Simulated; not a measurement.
# O10V4, a composed functional: a self-consistent calculation at fixed positions

Program: an electronic-structure code (development build), plane waves with its own PAW datasets. The cell is strained, with displaced atoms. It was generated, and needn't be a real material.

## Input

Lengths are in Å, energies in eV and positions fractional. Keys for the starting density, mixing and convergence are left out.

```yaml
crystal:
  lattice:
    - [11.24837491, 0.00517704, -0.00986027]
    - [0.00159616, 3.50657265, -0.00349613]
    - [-0.00372612, -0.0042851, 4.30470289]
  atoms:
    - { symbol: O, position: [0.31697923, 0.97617623, 0.98287827] }
    - { symbol: O, position: [0.68476894, 0.02857063, 0.97919127] }
    - { symbol: O, position: [0.81551231, 0.48338221, 0.02845896] }
    - { symbol: O, position: [0.19523342, 0.48190692, 0.00690686] }
    - { symbol: O, position: [0.00030357, 0.98365622, 0.01164654] }
    - { symbol: O, position: [0.50088805, 0.50087805, 0.99998867] }
    - { symbol: O, position: [0.14358842, 0.01219046, 0.47902883] }
    - { symbol: O, position: [0.85136829, 0.00374622, 0.47657912] }
    - { symbol: O, position: [0.65632287, 0.52808079, 0.52471746] }
    - { symbol: O, position: [0.34482881, 0.5049896, 0.5566671] }
    - { symbol: V, position: [0.15366121, 0.02372036, 0.10833176] }
    - { symbol: V, position: [0.85397673, 0.01782788, 0.10925843] }
    - { symbol: V, position: [0.65565723, 0.52531427, 0.87651633] }
    - { symbol: V, position: [0.35123006, 0.4841038, 0.91809293] }
kpoints:
  mp_grid: { grid: [2, 5, 4], shift: [0.5, 0.0, 0.0] }
magnetization:
  spin_polarized: false
scf:
  occupations: { method: cold, width: 0.0111 }
  lower_state_search: "off"
hamiltonian:
  pseudopotentials: { kind: paw }
  xc: { exchange: r2scan, correlation: pbe }
basis:
  ecutwfc: 500
```

## Result

- Free energy: -17360.2911 eV per cell, -1240.0208 eV per atom (its zero depends on the PAW datasets)
- Energy extrapolated to zero smearing: -17360.2911 eV per cell
- Valence electrons: 112
- k-points at the start of the run: 20
- Spin: not polarised

Electrons near each atom are the smooth valence density's integral over a sphere (radii in Å: O 0.95, V 1.40). The spheres may overlap, only waves up to 11 Å⁻¹ are summed, and the values aren't ionic charges.

| Atom | Electrons |
|---|---|
| O 1 | 5.92 |
| O 2 | 5.87 |
| O 3 | 5.91 |
| O 4 | 5.95 |
| O 5 | 5.85 |
| O 6 | 5.81 |
| O 7 | 5.72 |
| O 8 | 5.75 |
| O 9 | 5.86 |
| O 10 | 5.79 |
| V 11 | 14.57 |
| V 12 | 14.90 |
| V 13 | 14.88 |
| V 14 | 15.33 |

Long-wave Fourier components of the smooth valence density, as its integral over the cell times exp(-iG·r), in electrons:

| h k l | d, Å | Re | Im |
|---|---|---|---|
| 1 0 0 | 11.248 | 0.45 | -0.01 |
| 2 0 0 | 5.624 | -25.5 | 1.18 |
| 0 0 1 | 4.305 | 41.8 | 0.19 |
| 1 0 -1 | 4.023 | -0.67 | 15.6 |
| 1 0 1 | 4.018 | -1.58 | -19.1 |
| 3 0 0 | 3.749 | 1.27 | 0.40 |
| 0 1 0 | 3.507 | -0.02 | -2.00 |
| 2 0 -1 | 3.421 | -8.13 | 3.53 |
| 2 0 1 | 3.416 | -5.12 | 1.25 |
| 1 1 0 | 3.349 | 31.8 | -2.42 |
| 1 -1 0 | 3.347 | 34.8 | 2.17 |
| 2 1 0 | 2.977 | 2.90 | 1.02 |
| 2 -1 0 | 2.974 | 0.94 | -2.02 |
| 3 0 -1 | 2.830 | -0.30 | -22.4 |

This state isn't known to be the ground state.
